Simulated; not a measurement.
# Ru3NF3, PBE: a self-consistent calculation at fixed positions

Program: an electronic-structure code (development build), plane waves with its own PAW datasets. The cell is a known structure type with other elements put in, at an estimated volume. It was generated, and needn't be a real material.

## Input

Lengths are in Å, energies in eV and positions fractional. Keys for the starting density, mixing and convergence are left out.

```yaml
crystal:
  lattice:
    - [4.107551, 0.0, 0.0]
    - [0.0, 4.107551, 0.0]
    - [0.0, 0.0, 4.107551]
  atoms:
    - { symbol: Ru, position: [0.0, 0.5, 0.5] }
    - { symbol: Ru, position: [0.5, 0.0, 0.5] }
    - { symbol: Ru, position: [0.5, 0.5, 0.0] }
    - { symbol: "N", position: [0.5, 0.5, 0.5] }
    - { symbol: F, position: [0.5, 0.0, 0.0] }
    - { symbol: F, position: [0.0, 0.5, 0.0] }
    - { symbol: F, position: [0.0, 0.0, 0.5] }
kpoints:
  mp_grid: { grid: [5, 5, 5], shift: [0.5, 0.5, 0.5] }
magnetization:
  spin_polarized: false
scf:
  occupations: { method: fermi_dirac }
  lower_state_search: "off"
hamiltonian:
  pseudopotentials: { kind: paw }
  xc: pbe
basis:
  ecutwfc: 420
```

## Result

- Free energy: -20433.5419 eV per cell, -2919.0774 eV per atom (its zero depends on the PAW datasets)
- Energy extrapolated to zero smearing: -20433.4091 eV per cell
- Valence electrons: 74
- k-points at the start of the run: 10
- Spin: not polarised

Electrons near each atom are the smooth valence density's integral over a sphere (radii in Å: Ru 1.40, N 1.02, F 0.96). The spheres may overlap, only waves up to 11 Å⁻¹ are summed, and the values aren't ionic charges.

| Atom | Electrons |
|---|---|
| Ru 1 | 15.72 |
| Ru 2 | 15.72 |
| Ru 3 | 15.72 |
| N 4 | 5.20 |
| F 5 | 6.85 |
| F 6 | 6.85 |
| F 7 | 6.85 |

Long-wave Fourier components of the smooth valence density, as its integral over the cell times exp(-iG·r), in electrons:

| h k l | d, Å | Re | Im |
|---|---|---|---|
| 0 0 1 | 4.108 | -10.0 | 0.00 |
| 0 1 0 | 4.108 | -10.0 | 0.00 |
| 1 0 0 | 4.108 | -10.0 | 0.00 |
| 0 1 1 | 2.905 | -11.3 | 0.00 |
| 0 1 -1 | 2.905 | -11.3 | 0.00 |
| 1 0 1 | 2.905 | -11.3 | 0.00 |
| 1 0 -1 | 2.905 | -11.3 | 0.00 |
| 1 1 0 | 2.905 | -11.3 | 0.00 |
| 1 -1 0 | 2.905 | -11.3 | 0.00 |
| 1 1 1 | 2.372 | 6.12 | 0.00 |
| 1 1 -1 | 2.372 | 6.12 | 0.00 |
| 1 -1 1 | 2.372 | 6.12 | 0.00 |
| 1 -1 -1 | 2.372 | 6.12 | 0.00 |
| 0 0 2 | 2.054 | 32.6 | 0.00 |

This state isn't known to be the ground state.
